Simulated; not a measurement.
# Rb4Sb4Au2, a composed functional: a self-consistent calculation at fixed positions

Program: an electronic-structure code (development build), plane waves with its own PAW datasets. The cell is a known structure type with other elements put in, at an estimated volume. It was generated, and needn't be a real material.

## Input

Lengths are in Å, energies in eV and positions fractional. Keys for the starting density, mixing and convergence are left out.

```yaml
crystal:
  lattice:
    - [0.0, 0.0, 7.182843]
    - [7.293067, -3.711244, 3.591422]
    - [7.293067, 3.711244, -3.591422]
  atoms:
    - { symbol: Rb, position: [0.29777, 0.06494, 0.66048] }
    - { symbol: Rb, position: [0.70223, 0.93506, 0.33952] }
    - { symbol: Rb, position: [0.20223, 0.66048, 0.06494] }
    - { symbol: Rb, position: [0.79777, 0.33952, 0.93506] }
    - { symbol: Sb, position: [0.29336, 0.81765, 0.40437] }
    - { symbol: Sb, position: [0.70664, 0.18235, 0.59563] }
    - { symbol: Sb, position: [0.20664, 0.40437, 0.81765] }
    - { symbol: Sb, position: [0.79336, 0.59563, 0.18235] }
    - { symbol: Au, position: [0.25, 0.5, 0.5] }
    - { symbol: Au, position: [0.75, 0.5, 0.5] }
kpoints:
  mp_grid: { grid: [2, 2, 2], shift: [0, 0, 0] }
magnetization:
  spin_polarized: false
scf:
  occupations: { method: fermi_dirac }
hamiltonian:
  pseudopotentials: { kind: paw }
  xc:
    exchange: pbe
    correlation: pbe
    exx: { coeff: 0.308, omega: 0.34 }
basis:
  ecutwfc: 420
```

## Result

The hybrid ran on the mesh above. Its free energy and density were then corrected to a 4×3×3 mesh, by adding the change that a PBE run showed between the two meshes.

- Free energy: -65346.6308 eV per cell, -6534.6631 eV per atom (its zero depends on the PAW datasets)
- Valence electrons: 134
- k-points at the start of the run: 5
- Spin: not polarised

Electrons near each atom are the smooth valence density's integral over a sphere (radii in Å: Rb 1.40, Sb 1.40, Au 1.40). The spheres may overlap, only waves up to 11 Å⁻¹ are summed, and the values aren't ionic charges.

| Atom | Electrons |
|---|---|
| Rb 1 | 7.48 |
| Rb 2 | 7.48 |
| Rb 3 | 7.48 |
| Rb 4 | 7.48 |
| Sb 5 | 13.00 |
| Sb 6 | 13.00 |
| Sb 7 | 13.00 |
| Sb 8 | 13.00 |
| Au 9 | 17.79 |
| Au 10 | 17.79 |

Long-wave Fourier components of the smooth valence density, as its integral over the cell times exp(-iG·r), in electrons:

| h k l | d, Å | Re | Im |
|---|---|---|---|
| 0 1 1 | 7.293 | 39.7 | 0.00 |
| 0 0 1 | 6.615 | -39.5 | 0.00 |
| 0 1 0 | 6.615 | -39.5 | 0.00 |
| 1 2 0 | 4.213 | 20.4 | 0.00 |
| 1 0 -2 | 4.213 | -20.4 | 0.00 |
| 1 1 1 | 4.213 | -20.4 | 0.00 |
| 1 -1 -1 | 4.213 | 20.4 | 0.00 |
| 0 1 2 | 4.067 | -28.4 | 0.00 |
| 0 2 1 | 4.067 | -28.4 | 0.00 |
| 0 1 -1 | 3.711 | -25.3 | 0.00 |
| 0 2 2 | 3.647 | -30.9 | 0.00 |
| 2 1 -1 | 3.591 | 34.1 | 0.00 |
| 0 0 2 | 3.308 | 21.9 | 0.00 |
| 0 2 0 | 3.308 | 21.9 | 0.00 |

This state isn't known to be the ground state.
